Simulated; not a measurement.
# Ga2Ge2Li2, a composed functional: a self-consistent calculation at fixed positions

Program: an electronic-structure code (development build), plane waves with its own PAW datasets. The cell is a known structure type with other elements put in, at an estimated volume, with no exact symmetry. It was generated, and needn't be a real material.

## Input

Lengths are in Å, energies in eV and positions fractional. Keys for the starting density, mixing and convergence are left out.

```yaml
crystal:
  lattice:
    - [4.1941608, 0.00033749, -0.00386066]
    - [-2.09678747, 3.62434329, 0.00624416]
    - [-0.0062722, 0.00809387, 6.82510048]
  atoms:
    - { symbol: Ga, position: [0.343184, 0.670653, 0.061457] }
    - { symbol: Ga, position: [0.66697, 0.357488, 0.554226] }
    - { symbol: Ge, position: [0.32372, 0.678766, 0.441105] }
    - { symbol: Ge, position: [0.65387, 0.345221, 0.941682] }
    - { symbol: Li, position: [0.989495, 0.986647, 0.258628] }
    - { symbol: Li, position: [0.004307, 0.012942, 0.763589] }
kpoints:
  mp_grid: { grid: [5, 5, 3], shift: [0.5, 0.5, 0.5] }
magnetization:
  spin_polarized: false
scf:
  occupations: { method: cold, width: 0.0119 }
  lower_state_search: "off"
hamiltonian:
  pseudopotentials: { kind: paw }
  xc: { exchange: b88, correlation: lda }
basis:
  ecutwfc: 420
```

## Result

- Free energy: -16752.7779 eV per cell, -2792.1297 eV per atom (its zero depends on the PAW datasets)
- Energy extrapolated to zero smearing: -16752.7779 eV per cell
- Valence electrons: 60
- k-points at the start of the run: 38
- Spin: not polarised

Electrons near each atom are the smooth valence density's integral over a sphere (radii in Å: Ga 1.40, Ge 1.40, Li 1.40). The spheres may overlap, only waves up to 11 Å⁻¹ are summed, and the values aren't ionic charges.

| Atom | Electrons |
|---|---|
| Ga 1 | 12.27 |
| Ga 2 | 12.26 |
| Ge 3 | 13.23 |
| Ge 4 | 13.20 |
| Li 5 | 2.67 |
| Li 6 | 2.64 |

Long-wave Fourier components of the smooth valence density, as the integral over the cell of the density times exp(-iG·r), in electrons:

| h k l | d, Å | Re | Im |
|---|---|---|---|
| 0 0 1 | 6.825 | -0.09 | -0.55 |
| 1 0 0 | 3.631 | -17.5 | -0.36 |
| 1 -1 0 | 3.630 | -14.8 | -1.96 |
| 0 1 0 | 3.624 | -17.8 | 1.81 |
| 0 0 2 | 3.413 | 26.2 | 1.68 |
| 1 -1 -1 | 3.209 | -10.7 | -1.68 |
| 1 0 -1 | 3.206 | 10.3 | 1.22 |
| 1 0 1 | 3.205 | -13.3 | 1.15 |
| 0 1 1 | 3.204 | 12.4 | -2.43 |
| 1 -1 1 | 3.201 | 13.8 | 1.23 |
| 0 1 -1 | 3.198 | -12.0 | -0.95 |
| 1 -1 -2 | 2.490 | -15.5 | -1.09 |
| 0 1 2 | 2.487 | -15.8 | 1.25 |
| 1 0 -2 | 2.487 | -16.3 | -0.16 |

This state isn't known to be the ground state.
